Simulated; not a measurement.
# Be2AgAuCl6, PBE: a self-consistent calculation at fixed positions

Program: an electronic-structure code (development build), plane waves with its own PAW datasets. The cell is a known structure type with other elements put in, at an estimated volume. It was generated, and needn't be a real material.

## Input

Lengths are in Å, energies in eV and positions fractional. Keys for the starting density, mixing and convergence are left out.

```yaml
crystal:
  lattice:
    - [0.0, 4.770174, 4.770174]
    - [4.770174, 0.0, 4.770174]
    - [4.770174, 4.770174, 0.0]
  atoms:
    - { symbol: Be, position: [0.25, 0.25, 0.25] }
    - { symbol: Be, position: [0.75, 0.75, 0.75] }
    - { symbol: Ag, position: [0.5, 0.5, 0.5] }
    - { symbol: Au, position: [0.0, 0.0, 0.0] }
    - { symbol: Cl, position: [0.76, 0.24, 0.24] }
    - { symbol: Cl, position: [0.24, 0.76, 0.24] }
    - { symbol: Cl, position: [0.24, 0.76, 0.76] }
    - { symbol: Cl, position: [0.76, 0.24, 0.76] }
    - { symbol: Cl, position: [0.24, 0.24, 0.76] }
    - { symbol: Cl, position: [0.76, 0.76, 0.24] }
kpoints:
  mp_grid: { grid: [3, 3, 3], shift: [0.0, 0.0, 0.0] }
magnetization:
  spin_polarized: false
scf:
  occupations: { method: fermi_dirac, width: 0.0783 }
  lower_state_search: "off"
hamiltonian:
  pseudopotentials: { kind: paw }
  xc: pbe
basis:
  ecutwfc: 420
```

## Result

- Free energy: -27397.4315 eV per cell, -2739.7432 eV per atom (its zero depends on the PAW datasets)
- Energy extrapolated to zero smearing: -27397.3631 eV per cell
- Valence electrons: 84
- k-points at the start of the run: 4
- Spin: not polarised

Electrons near each atom are the smooth valence density's integral over a sphere (radii in Å: Be 1.31, Ag 1.40, Au 1.40, Cl 1.28). The spheres may overlap, only waves up to 11 Å⁻¹ are summed, and the values aren't ionic charges.

| Atom | Electrons |
|---|---|
| Be 1 | 0.88 |
| Be 2 | 0.88 |
| Ag 3 | 18.14 |
| Au 4 | 18.37 |
| Cl 5 | 6.30 |
| Cl 6 | 6.30 |
| Cl 7 | 6.30 |
| Cl 8 | 6.30 |
| Cl 9 | 6.30 |
| Cl 10 | 6.30 |

Long-wave Fourier components of the smooth valence density, as its integral over the cell times exp(-iG·r), in electrons:

| h k l | d, Å | Re | Im |
|---|---|---|---|
| 0 0 1 | 5.508 | 1.70 | 0.00 |
| 0 1 0 | 5.508 | 1.70 | 0.00 |
| 1 0 0 | 5.508 | 1.70 | 0.00 |
| 1 1 1 | 5.508 | 1.70 | 0.00 |
| 0 1 1 | 4.770 | 39.9 | 0.00 |
| 1 0 1 | 4.770 | 39.9 | 0.00 |
| 1 1 0 | 4.770 | 39.9 | 0.00 |
| 0 1 -1 | 3.373 | 19.1 | 0.00 |
| 1 0 -1 | 3.373 | 19.1 | 0.00 |
| 1 1 2 | 3.373 | 19.1 | 0.00 |
| 1 2 1 | 3.373 | 19.1 | 0.00 |
| 1 -1 0 | 3.373 | 19.1 | 0.00 |
| 2 1 1 | 3.373 | 19.1 | 0.00 |
| 0 1 2 | 2.877 | -1.45 | 0.00 |

This state isn't known to be the ground state.
